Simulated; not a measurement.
# NdAg2In, PBE: a self-consistent calculation at fixed positions

Program: an electronic-structure code (development build), plane waves with its own PAW datasets. The cell matches entry 1509647 of the Crystallography Open Database, at 1.020 times its volume per atom.

## Input

Lengths are in Å, energies in eV and positions fractional. Keys for the starting density, mixing and convergence are left out.

```yaml
crystal:
  lattice:
    - [0.0, 3.544714, 3.544714]
    - [3.544714, 0.0, 3.544714]
    - [3.544714, 3.544714, 0.0]
  atoms:
    - { symbol: Nd, position: [0.5, 0.5, 0.5] }
    - { symbol: Ag, position: [0.25, 0.25, 0.25] }
    - { symbol: Ag, position: [0.75, 0.75, 0.75] }
    - { symbol: In, position: [0.0, 0.0, 0.0] }
kpoints:
  mp_grid: { grid: [5, 5, 5], shift: [0.0, 0.0, 0.0] }
magnetization:
  spin_polarized: false
scf:
  occupations: { method: tetrahedron }
  lower_state_search: "off"
hamiltonian:
  pseudopotentials: { kind: paw }
  xc: pbe
basis:
  ecutwfc: 420
```

## Result

- Free energy: -28109.2153 eV per cell, -7027.3038 eV per atom (its zero depends on the PAW datasets)
- Valence electrons: 65
- k-points at the start of the run: 10
- Spin: not polarised

Electrons near each atom are the smooth valence density's integral over a sphere (radii in Å: Nd 1.40, Ag 1.40, In 1.40). The spheres may overlap, only waves up to 11 Å⁻¹ are summed, and the values aren't ionic charges.

| Atom | Electrons |
|---|---|
| Nd 1 | 11.55 |
| Ag 2 | 18.11 |
| Ag 3 | 18.11 |
| In 4 | 11.45 |

Long-wave Fourier components of the smooth valence density, as its integral over the cell times exp(-iG·r), in electrons:

| h k l | d, Å | Re | Im |
|---|---|---|---|
| 0 0 1 | 4.093 | 0.53 | 0.00 |
| 0 1 0 | 4.093 | 0.53 | 0.00 |
| 1 0 0 | 4.093 | 0.53 | 0.00 |
| 1 1 1 | 4.093 | 0.53 | 0.00 |
| 0 1 1 | 3.545 | -11.6 | 0.00 |
| 1 0 1 | 3.545 | -11.6 | 0.00 |
| 1 1 0 | 3.545 | -11.6 | 0.00 |
| 0 1 -1 | 2.506 | 33.0 | 0.00 |
| 1 0 -1 | 2.506 | 33.0 | 0.00 |
| 1 1 2 | 2.506 | 33.0 | 0.00 |
| 1 2 1 | 2.506 | 33.0 | 0.00 |
| 1 -1 0 | 2.506 | 33.0 | 0.00 |
| 2 1 1 | 2.506 | 33.0 | 0.00 |
| 0 1 2 | 2.138 | 1.45 | 0.00 |

This state isn't known to be the ground state.
